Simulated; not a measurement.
# Gd4Sb2Si4H2, PBE: a self-consistent calculation at fixed positions

Program: an electronic-structure code (development build), plane waves with its own PAW datasets. The cell is a known structure type with other elements put in, then strained and with its atoms displaced. It was generated, and needn't be a real material.

## Input

Lengths are in Å, energies in eV and positions fractional. Keys for the starting density, mixing and convergence are left out.

```yaml
crystal:
  lattice:
    - [7.693321, -0.201549, -0.164648]
    - [-0.201549, 6.989872, -0.081065]
    - [-0.098913, -0.0487, 4.113109]
  atoms:
    - { symbol: Gd, position: [0.212738, 0.676379, 0.46312] }
    - { symbol: Gd, position: [0.339674, 0.176313, 0.517375] }
    - { symbol: Gd, position: [0.820046, 0.332873, 0.490634] }
    - { symbol: Gd, position: [0.675858, 0.823608, 0.498233] }
    - { symbol: Sb, position: [0.997267, 0.014074, 0.010235] }
    - { symbol: Sb, position: [0.511416, 0.504401, 0.010776] }
    - { symbol: Si, position: [0.366885, 0.864047, 0.987164] }
    - { symbol: Si, position: [0.139182, 0.390994, 0.013598] }
    - { symbol: Si, position: [0.650005, 0.103206, 0.002123] }
    - { symbol: Si, position: [0.879143, 0.624623, 0.016823] }
    - { symbol: H, position: [0.014526, 0.963367, 0.567669] }
    - { symbol: H, position: [0.499668, 0.502461, 0.512232] }
kpoints:
  mp_grid: { grid: [3, 3, 5], shift: [0.5, 0.0, 0.0] }
magnetization:
  spin_polarized: false
scf:
  occupations: { method: fermi_dirac }
  lower_state_search: "off"
hamiltonian:
  pseudopotentials: { kind: paw }
  xc: pbe
basis:
  ecutwfc: 420
```

## Result

- Free energy: -52848.5486 eV per cell, -4404.0457 eV per atom (its zero depends on the PAW datasets)
- Energy extrapolated to zero smearing: -52846.9804 eV per cell
- Valence electrons: 120
- k-points at the start of the run: 23
- Spin: not polarised

Electrons near each atom are the smooth valence density's integral over a sphere (radii in Å: Gd 1.40, Sb 1.40, Si 1.40, H 0.66). The spheres may overlap, only waves up to 11 Å⁻¹ are summed, and the values aren't ionic charges.

| Atom | Electrons |
|---|---|
| Gd 1 | 16.06 |
| Gd 2 | 15.91 |
| Gd 3 | 15.96 |
| Gd 4 | 15.99 |
| Sb 5 | 13.20 |
| Sb 6 | 13.22 |
| Si 7 | 3.45 |
| Si 8 | 3.33 |
| Si 9 | 3.40 |
| Si 10 | 3.32 |
| H 11 | 0.63 |
| H 12 | 0.64 |

Long-wave Fourier components of the smooth valence density, as its integral over the cell times exp(-iG·r), in electrons:

| h k l | d, Å | Re | Im |
|---|---|---|---|
| 1 0 0 | 7.678 | -4.92 | 0.76 |
| 0 1 0 | 6.981 | -0.99 | 0.61 |
| 1 -1 0 | 5.315 | 7.99 | 2.73 |
| 1 1 0 | 5.027 | 11.3 | -2.54 |
| 0 0 1 | 4.109 | -23.3 | -3.88 |
| 2 0 0 | 3.839 | -11.0 | 4.14 |
| 1 0 -1 | 3.695 | 4.94 | 2.51 |
| 0 1 -1 | 3.581 | -2.49 | -3.28 |
| 1 0 1 | 3.555 | 3.60 | -0.78 |
| 0 1 1 | 3.503 | 3.42 | 2.09 |
| 0 2 0 | 3.490 | -5.85 | -1.19 |
| 2 -1 0 | 3.446 | -23.6 | 4.56 |
| 2 1 0 | 3.287 | 28.4 | -4.64 |
| 1 -1 -1 | 3.271 | 22.5 | -2.60 |

This state isn't known to be the ground state.
